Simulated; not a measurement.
# P2Ba3O8, a composed functional: a self-consistent calculation at fixed positions

Program: an electronic-structure code (development build), plane waves with its own PAW datasets. The cell matches entry 1544726 of the Crystallography Open Database, at 1.000 times its volume per atom.

## Input

Lengths are in Å, energies in eV and positions fractional. Keys for the starting density, mixing and convergence are left out.

```yaml
crystal:
  lattice:
    - [5.603492, 0.0, 0.0]
    - [-2.801746, 4.852773, 0.0]
    - [-2.801746, 1.617591, 6.999615]
  atoms:
    - { symbol: P, position: [0.4075, 0.5925, 0.2225] }
    - { symbol: P, position: [0.5925, 0.4075, 0.7775] }
    - { symbol: Ba, position: [0.0, 0.0, 0.0] }
    - { symbol: Ba, position: [0.2086, 0.7914, 0.6258] }
    - { symbol: Ba, position: [0.7914, 0.2086, 0.3742] }
    - { symbol: O, position: [0.3341, 0.6659, 0.0023] }
    - { symbol: O, position: [0.6659, 0.3341, 0.9977] }
    - { symbol: O, position: [0.2822, 0.7178, 0.2972] }
    - { symbol: O, position: [0.2822, 0.2672, 0.2972] }
    - { symbol: O, position: [0.7328, 0.7178, 0.2972] }
    - { symbol: O, position: [0.7178, 0.2822, 0.7028] }
    - { symbol: O, position: [0.2672, 0.2822, 0.7028] }
    - { symbol: O, position: [0.7178, 0.7328, 0.7028] }
kpoints:
  mp_grid: { grid: [4, 4, 3], shift: [0.0, 0.0, 0.5] }
magnetization:
  spin_polarized: false
scf:
  occupations: { method: gaussian, width: 0.0121 }
  lower_state_search: "off"
hamiltonian:
  pseudopotentials: { kind: paw }
  xc: { exchange: r2scan, correlation: pbesol }
total_charge: -1
basis:
  ecutwfc: 500
```

## Result

- Free energy: -24013.8516 eV per cell, -1847.2194 eV per atom (its zero depends on the PAW datasets)
- Energy extrapolated to zero smearing: -24013.8509 eV per cell
- Valence electrons: 89
- k-points at the start of the run: 17
- Spin: not polarised

Electrons near each atom are the smooth valence density's integral over a sphere (radii in Å: P 1.39, Ba 1.40, O 0.95). The spheres may overlap, only waves up to 11 Å⁻¹ are summed, and the values aren't ionic charges.

| Atom | Electrons |
|---|---|
| P 1 | 9.74 |
| P 2 | 9.74 |
| Ba 3 | 7.39 |
| Ba 4 | 7.49 |
| Ba 5 | 7.49 |
| O 6 | 5.94 |
| O 7 | 5.94 |
| O 8 | 5.95 |
| O 9 | 5.95 |
| O 10 | 5.95 |
| O 11 | 5.95 |
| O 12 | 5.95 |
| O 13 | 5.95 |

Long-wave Fourier components of the smooth valence density, as its integral over the cell times exp(-iG·r), in electrons:

| h k l | d, Å | Re | Im |
|---|---|---|---|
| 0 0 1 | 7.000 | -0.53 | 0.00 |
| 1 0 0 | 4.728 | -6.76 | 0.00 |
| 1 -1 -1 | 4.728 | -6.76 | 0.00 |
| 0 1 0 | 4.728 | -6.76 | 0.00 |
| 1 0 -1 | 4.405 | 4.07 | 0.00 |
| 1 -1 0 | 4.405 | 4.07 | 0.00 |
| 0 1 1 | 4.405 | 4.07 | 0.00 |
| 1 0 1 | 3.563 | -6.67 | 0.00 |
| 1 -1 -2 | 3.563 | -6.66 | 0.00 |
| 0 1 -1 | 3.563 | -6.67 | 0.00 |
| 0 0 2 | 3.500 | -14.2 | 0.00 |
| 0 1 2 | 3.176 | 8.80 | 0.00 |
| 1 0 -2 | 3.176 | 8.80 | 0.00 |
| 1 -1 1 | 3.176 | 8.80 | 0.00 |

This state isn't known to be the ground state.
